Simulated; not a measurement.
# S2Cl2Ti2, HSE06: a self-consistent calculation at fixed positions

Program: an electronic-structure code (development build), plane waves with its own PAW datasets. The cell is a known structure type with other elements put in, at an estimated volume. It was generated, and needn't be a real material.

## Input

Lengths are in Å, energies in eV and positions fractional. Keys for the starting density, mixing and convergence are left out.

```yaml
crystal:
  lattice:
    - [4.08405034, 0.0, 0.0]
    - [0.0, 3.62559315, 0.0]
    - [0.0, 0.0, 8.67833788]
  atoms:
    - { symbol: S, position: [0.75, 0.75, 0.9446], spin: 0.0 }
    - { symbol: S, position: [0.25, 0.25, 0.0554], spin: 0.0 }
    - { symbol: Cl, position: [0.25, 0.25, 0.66804], spin: 0.0 }
    - { symbol: Cl, position: [0.75, 0.75, 0.33196], spin: 0.0 }
    - { symbol: Ti, position: [0.25, 0.75, 0.88068], spin: 1.0 }
    - { symbol: Ti, position: [0.75, 0.25, 0.11932], spin: 1.0 }
kpoints:
  mp_grid: { grid: [5, 5, 2], shift: [0, 0, 0] }
magnetization:
  spin_polarized: true
scf:
  occupations: { method: fermi_dirac, width: 0.0965 }
hamiltonian:
  pseudopotentials: { kind: paw }
  xc: hse06
basis:
  ecutwfc: 420
```

## Result

- Free energy: -8969.6679 eV per cell, -1494.9447 eV per atom (its zero depends on the PAW datasets)
- Energy extrapolated to zero smearing: -8969.6651 eV per cell
- Valence electrons: 50
- k-points at the start of the run: 18
- Spin: collinear
- Total spin moment of the cell: about 2.0 μB

Electrons near each atom are the smooth valence density's integral over a sphere (radii in Å: S 1.32, Cl 1.28, Ti 1.40). The spheres may overlap, only waves up to 11 Å⁻¹ are summed, and the values aren't ionic charges. The spin moments are the program's own, from other spheres that don't overlap.

| Atom | Electrons | Spin moment, μB |
|---|---|---|
| S 1 | 5.99 | -0.01 |
| S 2 | 5.99 | -0.01 |
| Cl 3 | 6.20 | 0.00 |
| Cl 4 | 6.20 | 0.00 |
| Ti 5 | 11.53 | 0.70 |
| Ti 6 | 11.53 | 0.70 |

Long-wave Fourier components of the smooth valence density, as its integral over the cell times exp(-iG·r), in electrons:

| h k l | d, Å | Re | Im |
|---|---|---|---|
| 0 0 1 | 8.678 | 20.0 | 0.00 |
| 0 0 2 | 4.339 | 2.47 | 0.00 |
| 1 0 1 | 3.695 | 16.7 | 0.00 |
| 1 0 -1 | 3.695 | -16.7 | 0.00 |
| 0 1 1 | 3.345 | -5.65 | 0.00 |
| 0 1 -1 | 3.345 | 5.65 | 0.00 |
| 1 0 2 | 2.974 | 5.20 | 0.00 |
| 1 0 -2 | 2.974 | -5.20 | 0.00 |
| 0 0 3 | 2.893 | 0.53 | 0.00 |
| 0 1 2 | 2.782 | -22.0 | 0.00 |
| 0 1 -2 | 2.782 | 22.0 | 0.00 |
| 1 1 0 | 2.711 | 2.94 | 0.00 |
| 1 -1 0 | 2.711 | -2.94 | 0.00 |
| 1 1 1 | 2.588 | 8.24 | -0.06 |

This state isn't known to be the ground state. A hybrid can settle in a wrong state on a partly filled d or f shell, so these values are doubtful.
